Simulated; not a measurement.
# Ge2Cl2Tb, PBE: a self-consistent calculation at fixed positions

Program: an electronic-structure code (development build), plane waves with its own PAW datasets. The cell is a known structure type with other elements put in, then strained and with its atoms displaced. It was generated, and needn't be a real material.

## Input

Lengths are in Å, energies in eV and positions fractional. Keys for the starting density, mixing and convergence are left out.

```yaml
crystal:
  lattice:
    - [0.038627, 4.42688, -0.020627]
    - [4.538855, 0.038627, -0.082629]
    - [2.385929, 2.257015, -5.222077]
  atoms:
    - { symbol: Ge, position: [0.409414, 0.280784, 0.231466] }
    - { symbol: Ge, position: [0.61733, 0.680591, 0.736688] }
    - { symbol: Cl, position: [0.851153, 0.241787, 0.465298] }
    - { symbol: Cl, position: [0.256088, 0.732003, 0.479726] }
    - { symbol: Tb, position: [0.891487, 0.933006, 0.05921] }
kpoints:
  mp_grid: { grid: [5, 5, 4], shift: [0.0, 0.5, 0.5] }
magnetization:
  spin_polarized: false
scf:
  occupations: { method: fermi_dirac }
  lower_state_search: "off"
hamiltonian:
  pseudopotentials: { kind: paw }
  xc: pbe
basis:
  ecutwfc: 420
```

## Result

- Free energy: -20687.4533 eV per cell, -4137.4907 eV per atom (its zero depends on the PAW datasets)
- Energy extrapolated to zero smearing: -20687.0231 eV per cell
- Valence electrons: 61
- k-points at the start of the run: 50
- Spin: not polarised

Electrons near each atom are the smooth valence density's integral over a sphere (radii in Å: Ge 1.40, Cl 1.28, Tb 1.40). The spheres may overlap, only waves up to 11 Å⁻¹ are summed, and the values aren't ionic charges.

| Atom | Electrons |
|---|---|
| Ge 1 | 13.10 |
| Ge 2 | 12.84 |
| Cl 3 | 6.36 |
| Cl 4 | 6.36 |
| Tb 5 | 16.87 |

Long-wave Fourier components of the smooth valence density, as its integral over the cell times exp(-iG·r), in electrons:

| h k l | d, Å | Re | Im |
|---|---|---|---|
| 0 0 1 | 5.168 | 4.24 | -7.53 |
| 0 1 1 | 4.211 | -6.93 | -4.13 |
| 0 1 0 | 4.098 | 5.63 | 4.93 |
| 1 0 1 | 4.082 | -2.88 | 4.47 |
| 1 0 0 | 4.056 | -4.26 | 9.47 |
| 1 1 1 | 3.195 | 20.3 | 11.3 |
| 1 -1 0 | 3.141 | 21.0 | 2.64 |
| 0 1 2 | 2.794 | 15.6 | -1.77 |
| 1 1 2 | 2.758 | 22.6 | 5.91 |
| 1 0 2 | 2.731 | 26.1 | 0.89 |
| 1 -1 -1 | 2.708 | 23.3 | 0.06 |
| 1 0 -1 | 2.707 | 14.0 | 8.31 |
| 0 1 -1 | 2.696 | 25.1 | 7.99 |
| 1 1 0 | 2.679 | 4.21 | 7.93 |

This state isn't known to be the ground state.
